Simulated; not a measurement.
# SmSb6, PBEsol: a self-consistent calculation at fixed positions

Program: an electronic-structure code (development build), plane waves with its own PAW datasets. The system is an isolated atom, molecule or cluster in a periodic box.

## Input

Lengths are in Å, energies in eV and positions fractional. Keys for the starting density, mixing and convergence are left out.

```yaml
crystal:
  lattice:
    - [13.804558, 0.0, 0.0]
    - [0.0, 13.804558, 0.0]
    - [0.0, 0.0, 13.804558]
  atoms:
    - { symbol: Sm, position: [0.5, 0.5, 0.5], spin: 5 }
    - { symbol: Sb, position: [0.730168241, 0.5, 0.5] }
    - { symbol: Sb, position: [0.5, 0.5, 0.269831759] }
    - { symbol: Sb, position: [0.5, 0.730168241, 0.5] }
    - { symbol: Sb, position: [0.269831759, 0.5, 0.5] }
    - { symbol: Sb, position: [0.5, 0.5, 0.730168241] }
    - { symbol: Sb, position: [0.5, 0.269831759, 0.5] }
kpoints:
  mp_grid: { grid: [1, 1, 1], shift: [0.0, 0.0, 0.0] }
magnetization:
  spin_polarized: true
scf:
  occupations: { method: gaussian, width: 0.0209 }
hamiltonian:
  pseudopotentials: { kind: paw }
  xc: pbesol
basis:
  ecutwfc: 420
```

## Result

- Free energy: -46579.8639 eV per cell, -6654.2663 eV per atom (its zero depends on the PAW datasets)
- Energy extrapolated to zero smearing: -46579.8639 eV per cell
- Valence electrons: 106
- k-points at the start of the run: 1 (the crystal's symmetry wasn't imposed)
- Spin: collinear
- Total spin moment of the cell: about 6.0 μB

Electrons near each atom are the smooth valence density's integral over a sphere (radii in Å: Sm 1.40, Sb 1.40). The spheres may overlap, only waves up to 11 Å⁻¹ are summed, and the values aren't ionic charges. The spin moments are the program's own, from other spheres that don't overlap.

| Atom | Electrons | Spin moment, μB |
|---|---|---|
| Sm 1 | 13.73 | 5.49 |
| Sb 2 | 12.83 | -0.12 |
| Sb 3 | 12.83 | 0.73 |
| Sb 4 | 12.83 | -0.49 |
| Sb 5 | 12.83 | -0.12 |
| Sb 6 | 12.83 | 0.73 |
| Sb 7 | 12.83 | -0.49 |

Long-wave Fourier components of the smooth valence density, as its integral over the cell times exp(-iG·r), in electrons:

| h k l | d, Å | Re | Im |
|---|---|---|---|
| 0 0 1 | 13.805 | -77.1 | 0.00 |
| 0 1 0 | 13.805 | -77.1 | 0.00 |
| 1 0 0 | 13.805 | -77.1 | 0.00 |
| 0 1 1 | 9.761 | 50.1 | 0.00 |
| 0 1 -1 | 9.761 | 50.1 | 0.00 |
| 1 0 1 | 9.761 | 50.1 | 0.00 |
| 1 0 -1 | 9.761 | 50.1 | 0.00 |
| 1 1 0 | 9.761 | 50.0 | 0.00 |
| 1 -1 0 | 9.761 | 50.0 | 0.00 |
| 1 1 1 | 7.970 | -24.6 | 0.00 |
| 1 1 -1 | 7.970 | -24.6 | 0.00 |
| 1 -1 1 | 7.970 | -24.6 | 0.00 |
| 1 -1 -1 | 7.970 | -24.6 | 0.00 |
| 0 0 2 | 6.902 | 41.3 | 0.00 |

This state isn't known to be the ground state.
